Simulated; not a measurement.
# Sr2MnO4, r2SCAN: a self-consistent calculation at fixed positions

Program: an electronic-structure code (development build), plane waves with its own PAW datasets. The cell matches entry 1008125 of the Crystallography Open Database, at 0.987 times its volume per atom.

## Input

Lengths are in Å, energies in eV and positions fractional. Keys for the starting density, mixing and convergence are left out.

```yaml
crystal:
  lattice:
    - [-1.88523991, 1.88523991, 6.22074411]
    - [1.88523991, -1.88523991, 6.22074411]
    - [1.88523991, 1.88523991, -6.22074411]
  atoms:
    - { symbol: Sr, position: [0.356, 0.356, 0.0] }
    - { symbol: Sr, position: [0.644, 0.644, 0.0] }
    - { symbol: Mn, position: [0.0, 0.0, 0.0] }
    - { symbol: O, position: [0.5, 0.0, 0.5] }
    - { symbol: O, position: [0.0, 0.5, 0.5] }
    - { symbol: O, position: [0.157, 0.157, 0.0] }
    - { symbol: O, position: [0.843, 0.843, 0.0] }
kpoints:
  mp_grid: { grid: [5, 5, 7], shift: [0.0, 0.0, 0.0] }
magnetization:
  spin_polarized: false
scf:
  occupations: { method: cold, width: 0.0796 }
  lower_state_search: "off"
hamiltonian:
  pseudopotentials: { kind: paw }
  xc: r2scan
basis:
  ecutwfc: 500
```

## Result

- Free energy: -13295.5362 eV per cell, -1899.3623 eV per atom (its zero depends on the PAW datasets)
- Energy extrapolated to zero smearing: -13295.5371 eV per cell
- Valence electrons: 59
- k-points at the start of the run: 54
- Spin: not polarised

Electrons near each atom are the smooth valence density's integral over a sphere (radii in Å: Sr 1.40, Mn 1.40, O 0.95). The spheres may overlap, only waves up to 11 Å⁻¹ are summed, and the values aren't ionic charges.

| Atom | Electrons |
|---|---|
| Sr 1 | 8.12 |
| Sr 2 | 8.12 |
| Mn 3 | 15.90 |
| O 4 | 5.77 |
| O 5 | 5.77 |
| O 6 | 5.69 |
| O 7 | 5.69 |

Long-wave Fourier components of the smooth valence density, as its integral over the cell times exp(-iG·r), in electrons:

| h k l | d, Å | Re | Im |
|---|---|---|---|
| 1 1 -1 | 6.221 | 16.5 | 0.00 |
| 0 1 0 | 3.608 | 9.81 | 0.00 |
| 0 1 -1 | 3.608 | 9.81 | 0.00 |
| 1 0 0 | 3.608 | 9.81 | 0.00 |
| 1 0 -1 | 3.608 | 9.81 | 0.00 |
| 2 2 -2 | 3.110 | 4.41 | 0.00 |
| 1 2 -2 | 2.790 | 8.92 | 0.00 |
| 1 2 -1 | 2.790 | 8.92 | 0.00 |
| 2 1 -2 | 2.790 | 8.92 | 0.00 |
| 2 1 -1 | 2.790 | 8.92 | 0.00 |
| 0 0 1 | 2.666 | 17.6 | 0.00 |
| 1 -1 0 | 2.666 | 17.6 | 0.00 |
| 0 2 -1 | 2.450 | -3.55 | 0.00 |
| 1 1 0 | 2.450 | -3.56 | 0.00 |

This state isn't known to be the ground state.
